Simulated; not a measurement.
# Sn2ZnSc6, a composed functional: a self-consistent calculation at fixed positions

Program: an electronic-structure code (development build), plane waves with its own PAW datasets. The cell is a known structure type with other elements put in, at an estimated volume. It was generated, and needn't be a real material.

## Input

Lengths are in Å, energies in eV and positions fractional. Keys for the starting density, mixing and convergence are left out.

```yaml
crystal:
  lattice:
    - [0.0, 5.347198, 0.0]
    - [4.922415, -2.673599, 0.0]
    - [1.277679, 0.0, -9.011239]
  atoms:
    - { symbol: Sn, position: [0.14474, 0.28948, 0.75097] }
    - { symbol: Sn, position: [0.85526, 0.71052, 0.24903] }
    - { symbol: Zn, position: [0.0, 0.0, 0.0] }
    - { symbol: Sc, position: [0.4703, 0.9406, 0.7247] }
    - { symbol: Sc, position: [0.5297, 0.0594, 0.2753] }
    - { symbol: Sc, position: [0.2926, 0.5852, 0.0705] }
    - { symbol: Sc, position: [0.7074, 0.4148, 0.9295] }
    - { symbol: Sc, position: [0.1736, 0.3472, 0.4092] }
    - { symbol: Sc, position: [0.8264, 0.6528, 0.5908] }
kpoints:
  mp_grid: { grid: [4, 4, 2], shift: [0.0, 0.0, 0.0] }
magnetization:
  spin_polarized: false
scf:
  occupations: { method: fermi_dirac, width: 0.011 }
  lower_state_search: "off"
hamiltonian:
  pseudopotentials: { kind: paw }
  xc: { exchange: { rpbe: 0.76, slater: 0.24 }, correlation: pbe }
basis:
  ecutwfc: 420
```

## Result

- Free energy: -27998.4026 eV per cell, -3110.9336 eV per atom (its zero depends on the PAW datasets)
- Energy extrapolated to zero smearing: -27998.3989 eV per cell
- Valence electrons: 106
- k-points at the start of the run: 14
- Spin: not polarised

Electrons near each atom are the smooth valence density's integral over a sphere (radii in Å: Sn 1.40, Zn 1.40, Sc 1.40). The spheres may overlap, only waves up to 11 Å⁻¹ are summed, and the values aren't ionic charges.

| Atom | Electrons |
|---|---|
| Sn 1 | 12.30 |
| Sn 2 | 12.30 |
| Zn 3 | 11.31 |
| Sc 4 | 9.33 |
| Sc 5 | 9.33 |
| Sc 6 | 9.41 |
| Sc 7 | 9.41 |
| Sc 8 | 9.32 |
| Sc 9 | 9.32 |

Long-wave Fourier components of the smooth valence density, as its integral over the cell times exp(-iG·r), in electrons:

| h k l | d, Å | Re | Im |
|---|---|---|---|
| 0 0 1 | 9.011 | 9.65 | 0.00 |
| 0 1 0 | 4.874 | -3.75 | 0.00 |
| 1 0 0 | 4.688 | 10.4 | 0.00 |
| 1 -1 0 | 4.688 | 10.4 | 0.00 |
| 0 1 1 | 4.563 | 14.0 | 0.00 |
| 0 0 2 | 4.506 | -9.73 | 0.00 |
| 1 0 1 | 4.279 | 7.54 | 0.00 |
| 1 -1 -1 | 4.279 | 7.54 | 0.00 |
| 0 1 -1 | 4.055 | -7.79 | 0.00 |
| 1 0 -1 | 4.048 | -2.47 | 0.00 |
| 1 -1 1 | 4.048 | -2.47 | 0.00 |
| 0 1 2 | 3.567 | 8.09 | 0.00 |
| 1 0 2 | 3.364 | 11.2 | 0.00 |
| 1 -1 -2 | 3.364 | 11.2 | 0.00 |

This state isn't known to be the ground state.
